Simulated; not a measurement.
# Pt2Dy, a composed functional: a self-consistent calculation at fixed positions

Program: an electronic-structure code (development build), plane waves with its own PAW datasets. The cell is a known structure type with other elements put in, then strained and with its atoms displaced. It was generated, and needn't be a real material.

## Input

Lengths are in Å, energies in eV and positions fractional. Keys for the starting density, mixing and convergence are left out.

```yaml
crystal:
  lattice:
    - [0.027667, 4.220673, -0.07626]
    - [4.152693, 0.027667, -0.010404]
    - [2.102848, 2.217033, -5.061814]
  atoms:
    - { symbol: Pt, position: [0.714437, 0.23281, 0.482469] }
    - { symbol: Pt, position: [0.264614, 0.773486, 0.485372] }
    - { symbol: Dy, position: [0.962983, 0.101522, 0.967881] }
kpoints:
  mp_grid: { grid: [5, 5, 4], shift: [0.0, 0.0, 0.5] }
magnetization:
  spin_polarized: false
scf:
  occupations: { method: fermi_dirac }
  lower_state_search: "off"
hamiltonian:
  pseudopotentials: { kind: paw }
  xc: { exchange: { rpbe: 0.63, pbe: 0.37 }, correlation: lda }
basis:
  ecutwfc: 420
```

## Result

- Free energy: -35933.9895 eV per cell, -11977.9965 eV per atom (its zero depends on the PAW datasets)
- Energy extrapolated to zero smearing: -35933.7250 eV per cell
- Valence electrons: 56
- k-points at the start of the run: 50
- Spin: not polarised

Electrons near each atom are the smooth valence density's integral over a sphere (radii in Å: Pt 1.40, Dy 1.40). The spheres may overlap, only waves up to 11 Å⁻¹ are summed, and the values aren't ionic charges.

| Atom | Electrons |
|---|---|
| Pt 1 | 16.80 |
| Pt 2 | 16.80 |
| Dy 3 | 17.78 |

Long-wave Fourier components of the smooth valence density, as its integral over the cell times exp(-iG·r), in electrons:

| h k l | d, Å | Re | Im |
|---|---|---|---|
| 0 0 1 | 5.016 | -13.8 | 0.27 |
| 1 0 1 | 3.940 | 17.9 | 6.99 |
| 0 1 1 | 3.843 | 9.73 | -6.48 |
| 1 0 0 | 3.839 | 10.2 | 3.11 |
| 0 1 0 | 3.830 | 15.1 | -8.79 |
| 1 1 1 | 2.979 | -8.04 | -5.63 |
| 1 -1 0 | 2.940 | -13.1 | 7.87 |
| 1 0 2 | 2.668 | 6.12 | 6.03 |
| 0 1 2 | 2.610 | 13.9 | -2.14 |
| 0 1 -1 | 2.599 | 5.45 | -8.22 |
| 1 1 2 | 2.595 | 28.7 | 4.34 |
| 1 0 -1 | 2.575 | 14.0 | 0.25 |
| 1 -1 1 | 2.561 | 23.5 | 13.4 |
| 1 1 0 | 2.529 | 27.6 | -3.61 |

This state isn't known to be the ground state.
